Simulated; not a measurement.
# NW, LC-ωPBE: a self-consistent calculation at fixed positions

Program: an electronic-structure code (development build), plane waves with its own PAW datasets. The cell matches entry 1539264 of the Crystallography Open Database, at 1.010 times its volume per atom.

## Input

Lengths are in Å, energies in eV and positions fractional. Keys for the starting density, mixing and convergence are left out.

```yaml
crystal:
  lattice:
    - [1.449864, 2.511234, 0.0]
    - [-1.449864, 2.511234, 0.0]
    - [0.0, 0.0, 2.839525]
  atoms:
    - { symbol: "N", position: [0.0, 0.0, 0.0] }
    - { symbol: W, position: [0.3333, 0.3334, 0.5] }
kpoints:
  mp_grid: { grid: [5, 5, 4], shift: [0, 0, 0] }
magnetization:
  spin_polarized: false
scf:
  occupations: { method: cold, width: 0.0414 }
hamiltonian:
  pseudopotentials: { kind: paw }
  xc: lc_wpbe
basis:
  ecutwfc: 420
```

## Result

The hybrid ran on the mesh above. Its free energy and density were then corrected to a 7×7×6 mesh, by adding the change that a PBE run showed between the two meshes.

- Free energy: -10758.9863 eV per cell, -5379.4931 eV per atom (its zero depends on the PAW datasets)
- Valence electrons: 19
- k-points at the start of the run: 27
- Spin: not polarised

Electrons near each atom are the smooth valence density's integral over a sphere (radii in Å: N 1.02, W 1.40). The spheres may overlap, only waves up to 11 Å⁻¹ are summed, and the values aren't ionic charges.

| Atom | Electrons |
|---|---|
| N 1 | 5.09 |
| W 2 | 12.84 |

Long-wave Fourier components of the smooth valence density, as its integral over the cell times exp(-iG·r), in electrons:

| h k l | d, Å | Re | Im |
|---|---|---|---|
| 0 0 1 | 2.840 | -3.72 | 0.00 |
| 0 1 0 | 2.511 | -0.06 | -4.90 |
| 1 0 0 | 2.511 | -0.05 | -4.90 |
| 1 1 0 | 2.511 | -0.05 | 4.90 |
| 0 1 1 | 1.881 | 3.56 | 2.92 |
| 0 1 -1 | 1.881 | 3.56 | 2.92 |
| 1 0 1 | 1.881 | 3.55 | 2.91 |
| 1 0 -1 | 1.881 | 3.55 | 2.91 |
| 1 1 1 | 1.881 | 3.55 | -2.91 |
| 1 1 -1 | 1.881 | 3.55 | -2.91 |
| 1 2 0 | 1.450 | 2.53 | 0.00 |
| 1 -1 0 | 1.450 | 2.53 | 0.00 |
| 2 1 0 | 1.450 | 2.52 | 0.00 |
| 0 0 2 | 1.420 | 2.50 | 0.00 |

This state isn't known to be the ground state.
